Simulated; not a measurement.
# CaO3Si, BLYP: a self-consistent calculation at fixed positions

Program: an electronic-structure code (development build), plane waves with its own PAW datasets. The cell is strained, with displaced atoms. It was generated, and needn't be a real material.

## Input

Lengths are in Å, energies in eV and positions fractional. Keys for the starting density, mixing and convergence are left out.

```yaml
crystal:
  lattice:
    - [3.506912, 0.013832, 0.021167]
    - [0.013832, 3.439506, 0.002799]
    - [0.021167, 0.002799, 3.469573]
  atoms:
    - { symbol: Ca, position: [0.510351, 0.498712, 0.490918] }
    - { symbol: O, position: [0.497323, 0.996562, 0.008124] }
    - { symbol: O, position: [0.007054, 0.513952, 0.009422] }
    - { symbol: O, position: [0.003361, 0.003552, 0.504112] }
    - { symbol: Si, position: [0.999893, 0.005403, 0.984557] }
kpoints:
  mp_grid: { grid: [5, 5, 5], shift: [0.0, 0.0, 0.5] }
magnetization:
  spin_polarized: false
scf:
  occupations: { method: methfessel_paxton, width: 0.0173 }
  lower_state_search: "off"
hamiltonian:
  pseudopotentials: { kind: paw }
  xc: blyp
basis:
  ecutwfc: 420
```

## Result

- Free energy: -4175.9107 eV per cell, -835.1821 eV per atom (its zero depends on the PAW datasets)
- Energy extrapolated to zero smearing: -4175.9107 eV per cell
- Valence electrons: 32
- k-points at the start of the run: 63
- Spin: not polarised

Electrons near each atom are the smooth valence density's integral over a sphere (radii in Å: Ca 1.40, O 0.95, Si 1.40). The spheres may overlap, only waves up to 11 Å⁻¹ are summed, and the values aren't ionic charges.

| Atom | Electrons |
|---|---|
| Ca 1 | 8.78 |
| O 2 | 6.00 |
| O 3 | 6.04 |
| O 4 | 6.03 |
| Si 5 | 7.31 |

Long-wave Fourier components of the smooth valence density, as its integral over the cell times exp(-iG·r), in electrons:

| h k l | d, Å | Re | Im |
|---|---|---|---|
| 1 0 0 | 3.507 | -0.08 | 0.01 |
| 0 0 1 | 3.469 | -0.11 | -0.63 |
| 0 1 0 | 3.439 | -0.09 | 0.34 |
| 1 0 1 | 2.481 | 1.18 | -0.05 |
| 1 1 0 | 2.465 | 1.19 | -0.08 |
| 1 0 -1 | 2.451 | 1.12 | -0.87 |
| 1 -1 0 | 2.446 | 1.13 | -0.48 |
| 0 1 1 | 2.445 | 1.16 | 1.02 |
| 0 1 -1 | 2.441 | 1.11 | 0.08 |
| 1 1 1 | 2.019 | -13.0 | 0.90 |
| 1 -1 1 | 2.006 | -13.0 | 0.39 |
| 1 1 -1 | 2.001 | -12.9 | 0.38 |
| 1 -1 -1 | 1.992 | -12.8 | -0.13 |
| 2 0 0 | 1.753 | 10.4 | -0.61 |

This state isn't known to be the ground state.
